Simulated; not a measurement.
# PtCdN6C6, PBE: a self-consistent calculation at fixed positions

Program: an electronic-structure code (development build), plane waves with its own PAW datasets. The cell is strained, with displaced atoms. It was generated, and needn't be a real material.

## Input

Lengths are in Å, energies in eV and positions fractional. Keys for the starting density, mixing and convergence are left out.

```yaml
crystal:
  lattice:
    - [0.08840175, 5.31258832, 5.50303071]
    - [5.60521511, -0.05243692, 5.64386939]
    - [5.68616666, 5.53437854, -0.13338847]
  atoms:
    - { symbol: Pt, position: [0.99768984, 0.98856782, 0.01173065] }
    - { symbol: Cd, position: [0.49518135, 0.51269117, 0.49799721] }
    - { symbol: "N", position: [0.70259255, 0.7157789, 0.2870798] }
    - { symbol: "N", position: [0.29066109, 0.28874978, 0.69855047] }
    - { symbol: "N", position: [0.29059634, 0.70976887, 0.70762239] }
    - { symbol: "N", position: [0.71313176, 0.28686747, 0.29665212] }
    - { symbol: "N", position: [0.71418798, 0.29210065, 0.7173452] }
    - { symbol: "N", position: [0.29858125, 0.70205715, 0.29738538] }
    - { symbol: C, position: [0.82312056, 0.81009957, 0.18329802] }
    - { symbol: C, position: [0.18476237, 0.18762724, 0.81993793] }
    - { symbol: C, position: [0.18229661, 0.80293778, 0.82551823] }
    - { symbol: C, position: [0.82610963, 0.18311227, 0.18454218] }
    - { symbol: C, position: [0.82341098, 0.18929201, 0.79944336] }
    - { symbol: C, position: [0.18918249, 0.82063898, 0.20819088] }
kpoints:
  mp_grid: { grid: [3, 3, 3], shift: [0.0, 0.0, 0.0] }
magnetization:
  spin_polarized: false
scf:
  occupations: { method: cold, width: 0.0159 }
  lower_state_search: "off"
hamiltonian:
  pseudopotentials: { kind: paw }
  xc: pbe
basis:
  ecutwfc: 420
```

## Result

- Free energy: -24580.0731 eV per cell, -1755.7195 eV per atom (its zero depends on the PAW datasets)
- Energy extrapolated to zero smearing: -24580.0731 eV per cell
- Valence electrons: 92
- k-points at the start of the run: 14
- Spin: not polarised

Electrons near each atom are the smooth valence density's integral over a sphere (radii in Å: Pt 1.40, Cd 1.40, N 1.02, C 1.06). The spheres may overlap, only waves up to 11 Å⁻¹ are summed, and the values aren't ionic charges.

| Atom | Electrons |
|---|---|
| Pt 1 | 17.40 |
| Cd 2 | 18.66 |
| N 3 | 5.17 |
| N 4 | 5.23 |
| N 5 | 5.23 |
| N 6 | 5.16 |
| N 7 | 5.61 |
| N 8 | 5.51 |
| C 9 | 4.47 |
| C 10 | 4.48 |
| C 11 | 4.49 |
| C 12 | 4.43 |
| C 13 | 5.08 |
| C 14 | 4.86 |

Long-wave Fourier components of the smooth valence density, as its integral over the cell times exp(-iG·r), in electrons:

| h k l | d, Å | Re | Im |
|---|---|---|---|
| 0 0 1 | 6.592 | -1.77 | -1.52 |
| 0 1 0 | 6.463 | -1.13 | 2.52 |
| 1 1 1 | 6.382 | -1.79 | 0.64 |
| 1 0 0 | 6.246 | -0.64 | -0.48 |
| 1 1 0 | 5.635 | 51.4 | -0.08 |
| 0 1 1 | 5.599 | 51.4 | -1.57 |
| 1 0 1 | 5.443 | 50.5 | 0.60 |
| 0 1 -1 | 4.015 | 20.1 | 1.03 |
| 1 2 1 | 3.977 | 19.9 | -2.08 |
| 1 0 -1 | 3.967 | 21.3 | 1.59 |
| 1 1 2 | 3.964 | 19.8 | 1.12 |
| 1 -1 0 | 3.844 | 20.3 | 1.90 |
| 2 1 1 | 3.821 | 19.8 | 0.81 |
| 1 1 -1 | 3.441 | -2.38 | 2.61 |

This state isn't known to be the ground state.
